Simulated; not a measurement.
# K2BSe2O6, r2SCAN: a self-consistent calculation at fixed positions

Program: an electronic-structure code (development build), plane waves with its own PAW datasets. The cell is a known structure type with other elements put in, at an estimated volume. It was generated, and needn't be a real material.

## Input

Lengths are in Å, energies in eV and positions fractional. Keys for the starting density, mixing and convergence are left out.

```yaml
crystal:
  lattice:
    - [5.596001, 0.0, 0.0]
    - [-2.798001, 4.84628, 0.0]
    - [0.0, -3.23085, 6.203679]
  atoms:
    - { symbol: K, position: [0.80396, 0.60782, 0.41178] }
    - { symbol: K, position: [0.19604, 0.39218, 0.58822] }
    - { symbol: B, position: [0.0, 0.0, 0.0] }
    - { symbol: Se, position: [0.624, 0.2479, 0.8719] }
    - { symbol: Se, position: [0.376, 0.7521, 0.1281] }
    - { symbol: O, position: [0.74196, 0.01822, 0.76018] }
    - { symbol: O, position: [0.74196, 0.48392, 0.76018] }
    - { symbol: O, position: [0.27626, 0.01822, 0.76018] }
    - { symbol: O, position: [0.25804, 0.98178, 0.23982] }
    - { symbol: O, position: [0.72374, 0.98178, 0.23982] }
    - { symbol: O, position: [0.25804, 0.51608, 0.23982] }
kpoints:
  mp_grid: { grid: [4, 4, 3], shift: [0.0, 0.0, 0.0] }
magnetization:
  spin_polarized: false
scf:
  occupations: { method: fermi_dirac }
  lower_state_search: "off"
hamiltonian:
  pseudopotentials: { kind: paw }
  xc: r2scan
basis:
  ecutwfc: 500
```

## Result

- Free energy: -17602.4795 eV per cell, -1600.2254 eV per atom (its zero depends on the PAW datasets)
- Energy extrapolated to zero smearing: -17602.4507 eV per cell
- Valence electrons: 89
- k-points at the start of the run: 26
- Spin: not polarised

Electrons near each atom are the smooth valence density's integral over a sphere (radii in Å: K 1.40, B 1.15, Se 1.40, O 0.95). The spheres may overlap, only waves up to 11 Å⁻¹ are summed, and the values aren't ionic charges.

| Atom | Electrons |
|---|---|
| K 1 | 7.85 |
| K 2 | 7.85 |
| B 3 | 1.77 |
| Se 4 | 17.33 |
| Se 5 | 17.33 |
| O 6 | 5.77 |
| O 7 | 5.77 |
| O 8 | 5.77 |
| O 9 | 5.77 |
| O 10 | 5.77 |
| O 11 | 5.77 |

Long-wave Fourier components of the smooth valence density, as its integral over the cell times exp(-iG·r), in electrons:

| h k l | d, Å | Re | Im |
|---|---|---|---|
| 0 0 1 | 6.204 | 11.2 | 0.00 |
| 1 -1 0 | 4.690 | -15.1 | 0.00 |
| 0 1 -1 | 4.690 | -15.1 | 0.00 |
| 1 0 0 | 4.690 | -15.1 | 0.00 |
| 0 1 0 | 4.298 | 2.31 | 0.00 |
| 1 0 -1 | 4.298 | 2.31 | 0.00 |
| 1 -1 1 | 4.298 | 2.30 | 0.00 |
| 1 -1 -1 | 3.356 | -28.7 | 0.00 |
| 0 1 -2 | 3.356 | -28.7 | 0.00 |
| 1 0 1 | 3.356 | -28.7 | 0.00 |
| 0 0 2 | 3.102 | -22.1 | 0.00 |
| 0 1 1 | 2.952 | 29.4 | 0.00 |
| 1 0 -2 | 2.952 | 29.4 | 0.00 |
| 1 -1 2 | 2.952 | 29.4 | 0.00 |

This state isn't known to be the ground state.
